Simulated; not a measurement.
# Co6MgBi4, PBE: a self-consistent calculation at fixed positions

Program: an electronic-structure code (development build), plane waves with its own PAW datasets. The cell is a known structure type with other elements put in, then strained and with its atoms displaced. It was generated, and needn't be a real material.

## Input

Lengths are in Å, energies in eV and positions fractional. Keys for the starting density, mixing and convergence are left out.

```yaml
crystal:
  lattice:
    - [3.816461, 6.147841, -0.152749]
    - [-3.585268, 6.014362, -0.075062]
    - [-0.039731, -0.067266, 3.857481]
  atoms:
    - { symbol: Co, position: [0.539335, 0.921499, 0.992022] }
    - { symbol: Co, position: [0.930304, 0.541947, 0.991191] }
    - { symbol: Co, position: [0.537218, 0.538391, 0.997848] }
    - { symbol: Co, position: [0.197779, 0.599968, 0.484418] }
    - { symbol: Co, position: [0.61269, 0.190406, 0.526693] }
    - { symbol: Co, position: [0.208993, 0.198881, 0.492687] }
    - { symbol: Mg, position: [0.001904, 0.008525, 0.996173] }
    - { symbol: Bi, position: [0.826634, 0.363972, 0.490598] }
    - { symbol: Bi, position: [0.370637, 0.812735, 0.506697] }
    - { symbol: Bi, position: [0.819447, 0.800192, 0.50272] }
    - { symbol: Bi, position: [0.330122, 0.325609, 0.017183] }
kpoints:
  mp_grid: { grid: [3, 3, 5], shift: [0.0, 0.0, 0.5] }
magnetization:
  spin_polarized: false
scf:
  occupations: { method: fermi_dirac }
  lower_state_search: "off"
hamiltonian:
  pseudopotentials: { kind: paw }
  xc: pbe
basis:
  ecutwfc: 420
```

## Result

- Free energy: -82260.6249 eV per cell, -7478.2386 eV per atom (its zero depends on the PAW datasets)
- Energy extrapolated to zero smearing: -82260.4707 eV per cell
- Valence electrons: 172
- k-points at the start of the run: 23
- Spin: not polarised

Electrons near each atom are the smooth valence density's integral over a sphere (radii in Å: Co 1.39, Mg 1.40, Bi 1.40). The spheres may overlap, only waves up to 11 Å⁻¹ are summed, and the values aren't ionic charges.

| Atom | Electrons |
|---|---|
| Co 1 | 16.88 |
| Co 2 | 16.96 |
| Co 3 | 16.79 |
| Co 4 | 17.03 |
| Co 5 | 16.90 |
| Co 6 | 17.12 |
| Mg 7 | 8.90 |
| Bi 8 | 13.28 |
| Bi 9 | 13.33 |
| Bi 10 | 13.31 |
| Bi 11 | 13.38 |

Long-wave Fourier components of the smooth valence density, as its integral over the cell times exp(-iG·r), in electrons:

| h k l | d, Å | Re | Im |
|---|---|---|---|
| 1 0 0 | 6.423 | -13.9 | -3.43 |
| 0 1 0 | 6.218 | -15.0 | -2.59 |
| 1 1 0 | 6.075 | -17.7 | 2.77 |
| 0 0 1 | 3.855 | -11.8 | 1.13 |
| 1 -1 0 | 3.698 | -8.30 | 1.21 |
| 2 1 0 | 3.608 | -7.62 | 2.57 |
| 1 2 0 | 3.499 | -5.69 | -1.53 |
| 1 0 -1 | 3.359 | -6.12 | 14.0 |
| 1 1 -1 | 3.309 | -8.84 | -12.7 |
| 0 1 -1 | 3.279 | -9.28 | 9.60 |
| 0 1 1 | 3.274 | -9.23 | 14.6 |
| 1 0 1 | 3.254 | -14.0 | 9.68 |
| 2 0 0 | 3.212 | 3.74 | -0.64 |
| 1 1 1 | 3.204 | -9.18 | -12.4 |

This state isn't known to be the ground state.
